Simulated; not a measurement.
# Ti2Gd2B2, PBE: a self-consistent calculation at fixed positions

Program: an electronic-structure code (development build), plane waves with its own PAW datasets. The cell is a known structure type with other elements put in, then strained and with its atoms displaced. It was generated, and needn't be a real material.

## Input

Lengths are in Å, energies in eV and positions fractional. Keys for the starting density, mixing and convergence are left out.

```yaml
crystal:
  lattice:
    - [3.929571, 0.03006, 0.016805]
    - [0.03006, 3.823563, -0.013929]
    - [0.031733, -0.026302, 7.149616]
  atoms:
    - { symbol: Ti, position: [0.742323, 0.238912, 0.002417] }
    - { symbol: Ti, position: [0.243617, 0.745921, 0.00692] }
    - { symbol: Gd, position: [0.254084, 0.250883, 0.654189] }
    - { symbol: Gd, position: [0.731024, 0.749849, 0.344899] }
    - { symbol: B, position: [0.248995, 0.245485, 0.253183] }
    - { symbol: B, position: [0.748187, 0.740694, 0.745851] }
kpoints:
  mp_grid: { grid: [5, 5, 3], shift: [0.5, 0.5, 0.0] }
magnetization:
  spin_polarized: true
scf:
  occupations: { method: cold, width: 0.1454 }
hamiltonian:
  pseudopotentials: { kind: paw }
  xc: pbe
basis:
  ecutwfc: 420
```

## Result

- Free energy: -23975.7914 eV per cell, -3995.9652 eV per atom (its zero depends on the PAW datasets)
- Energy extrapolated to zero smearing: -23975.7925 eV per cell
- Valence electrons: 66
- k-points at the start of the run: 38
- Spin: collinear
- Total spin moment of the cell: about 14.8 μB

Electrons near each atom are the smooth valence density's integral over a sphere (radii in Å: Ti 1.40, Gd 1.40, B 1.15). The spheres may overlap, only waves up to 11 Å⁻¹ are summed, and the values aren't ionic charges. The spin moments are the program's own, from other spheres that don't overlap.

| Atom | Electrons | Spin moment, μB |
|---|---|---|
| Ti 1 | 10.93 | 0.01 |
| Ti 2 | 10.93 | 0.01 |
| Gd 3 | 15.80 | 7.03 |
| Gd 4 | 15.82 | 7.03 |
| B 5 | 2.54 | -0.05 |
| B 6 | 2.51 | -0.05 |

Long-wave Fourier components of the smooth valence density, as its integral over the cell times exp(-iG·r), in electrons:

| h k l | d, Å | Re | Im |
|---|---|---|---|
| 0 0 1 | 7.149 | 3.50 | -0.69 |
| 1 0 0 | 3.929 | -1.92 | -0.08 |
| 0 1 0 | 3.823 | 0.24 | 0.02 |
| 0 0 2 | 3.575 | 4.06 | -1.05 |
| 1 0 1 | 3.456 | 16.4 | 0.96 |
| 1 0 -1 | 3.431 | -14.5 | -0.78 |
| 0 1 -1 | 3.382 | -15.4 | 0.25 |
| 0 1 1 | 3.361 | 16.2 | -0.14 |
| 1 1 0 | 2.762 | -8.16 | 0.26 |
| 1 -1 0 | 2.719 | 7.95 | 0.88 |
| 1 0 2 | 2.656 | -17.0 | -0.86 |
| 1 0 -2 | 2.633 | 17.7 | 0.76 |
| 0 1 -2 | 2.621 | 16.9 | -0.15 |
| 0 1 2 | 2.602 | -16.1 | -0.05 |

This state isn't known to be the ground state.
